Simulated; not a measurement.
# Na15WH16, r2SCAN: a self-consistent calculation at fixed positions

Program: an electronic-structure code (development build), plane waves with its own PAW datasets. The cell is a crystal's, with a point defect. It was generated, and needn't be a real material.

## Input

Lengths are in Å, energies in eV and positions fractional. Keys for the starting density, mixing and convergence are left out.

```yaml
crystal:
  lattice:
    - [-7.181419, 7.192972, 4.795265]
    - [2.388167, -2.40439, 4.796905]
    - [4.787367, 4.801255, -0.009279]
  atoms:
    - { symbol: Na, position: [0.006325, 0.009443, 0.992784] }
    - { symbol: Na, position: [0.999831, 0.022178, 0.511479] }
    - { symbol: Na, position: [0.009953, 0.5163, 0.756888] }
    - { symbol: Na, position: [0.993875, 0.486832, 0.24063] }
    - { symbol: Na, position: [0.242748, 0.24968, 0.253844] }
    - { symbol: Na, position: [0.236243, 0.247045, 0.757912] }
    - { symbol: Na, position: [0.245011, 0.779959, 0.981977] }
    - { symbol: W, position: [0.254391, 0.748871, 0.52156] }
    - { symbol: Na, position: [0.500547, 0.503461, 0.497314] }
    - { symbol: Na, position: [0.49851, 0.514485, 0.989232] }
    - { symbol: Na, position: [0.496182, 0.026228, 0.255709] }
    - { symbol: Na, position: [0.508888, 0.007935, 0.747107] }
    - { symbol: Na, position: [0.752213, 0.768634, 0.755728] }
    - { symbol: Na, position: [0.751631, 0.749215, 0.24012] }
    - { symbol: Na, position: [0.753962, 0.242357, 0.485331] }
    - { symbol: Na, position: [0.742002, 0.233276, 0.005535] }
    - { symbol: H, position: [0.12809, 0.376857, 0.496131] }
    - { symbol: H, position: [0.133225, 0.373828, 0.999253] }
    - { symbol: H, position: [0.140032, 0.89402, 0.284287] }
    - { symbol: H, position: [0.113423, 0.880714, 0.763807] }
    - { symbol: H, position: [0.365855, 0.638246, 0.750663] }
    - { symbol: H, position: [0.377658, 0.603255, 0.241327] }
    - { symbol: H, position: [0.368582, 0.130431, 0.501566] }
    - { symbol: H, position: [0.377513, 0.133142, 0.994456] }
    - { symbol: H, position: [0.623006, 0.886724, 0.011669] }
    - { symbol: H, position: [0.619946, 0.866123, 0.512165] }
    - { symbol: H, position: [0.630717, 0.37645, 0.736819] }
    - { symbol: H, position: [0.622884, 0.356901, 0.260215] }
    - { symbol: H, position: [0.882001, 0.139063, 0.254251] }
    - { symbol: H, position: [0.88397, 0.117793, 0.738954] }
    - { symbol: H, position: [0.883865, 0.623408, 0.981863] }
    - { symbol: H, position: [0.8843, 0.587473, 0.515791] }
kpoints:
  mp_grid: { grid: [2, 3, 3], shift: [0.0, 0.0, 0.5] }
magnetization:
  spin_polarized: false
scf:
  occupations: { method: fermi_dirac }
  lower_state_search: "off"
hamiltonian:
  pseudopotentials: { kind: paw }
  xc: r2scan
basis:
  ecutwfc: 500
```

## Result

- Free energy: -32983.8364 eV per cell, -1030.7449 eV per atom (its zero depends on the PAW datasets)
- Energy extrapolated to zero smearing: -32983.7153 eV per cell
- Valence electrons: 165
- k-points at the start of the run: 10
- Spin: not polarised

Electrons near each atom are the smooth valence density's integral over a sphere (radii in Å: Na 1.40, W 1.40, H 0.66). The spheres may overlap, only waves up to 11 Å⁻¹ are summed, and the values aren't ionic charges.

| Atom | Electrons |
|---|---|
| Na 1 | 8.30 |
| Na 2 | 8.31 |
| Na 3 | 8.34 |
| Na 4 | 8.29 |
| Na 5 | 8.33 |
| Na 6 | 8.33 |
| Na 7 | 8.32 |
| W 8 | 11.95 |
| Na 9 | 8.30 |
| Na 10 | 8.26 |
| Na 11 | 8.30 |
| Na 12 | 8.30 |
| Na 13 | 8.28 |
| Na 14 | 8.24 |
| Na 15 | 8.31 |
| Na 16 | 8.28 |
| H 17 | 0.61 |
| H 18 | 0.64 |
| H 19 | 0.61 |
| H 20 | 0.63 |
| H 21 | 0.62 |
| H 22 | 0.60 |
| H 23 | 0.60 |
| H 24 | 0.63 |
| H 25 | 0.64 |
| H 26 | 0.63 |
| H 27 | 0.63 |
| H 28 | 0.64 |
| H 29 | 0.64 |
| H 30 | 0.64 |
| H 31 | 0.63 |
| H 32 | 0.63 |

Long-wave Fourier components of the smooth valence density, as its integral over the cell times exp(-iG·r), in electrons:

| h k l | d, Å | Re | Im |
|---|---|---|---|
| 1 0 0 | 11.068 | 1.13 | -5.23 |
| 0 0 1 | 6.780 | -2.88 | 3.26 |
| 0 1 0 | 5.784 | 3.46 | 0.60 |
| 1 0 1 | 5.784 | 4.56 | 4.81 |
| 1 0 -1 | 5.780 | -2.28 | 2.27 |
| 1 -1 0 | 5.535 | -3.57 | 2.06 |
| 2 0 0 | 5.534 | -3.30 | -3.32 |
| 1 1 0 | 4.796 | 2.77 | -0.77 |
| 0 1 -1 | 4.409 | 6.91 | -2.70 |
| 2 -1 0 | 4.398 | -0.83 | 3.31 |
| 0 1 1 | 4.392 | -4.84 | 0.81 |
| 1 -1 1 | 4.296 | 1.81 | -2.30 |
| 2 0 1 | 4.289 | 4.90 | -2.25 |
| 2 0 -1 | 4.286 | -1.17 | -2.48 |

This state isn't known to be the ground state.
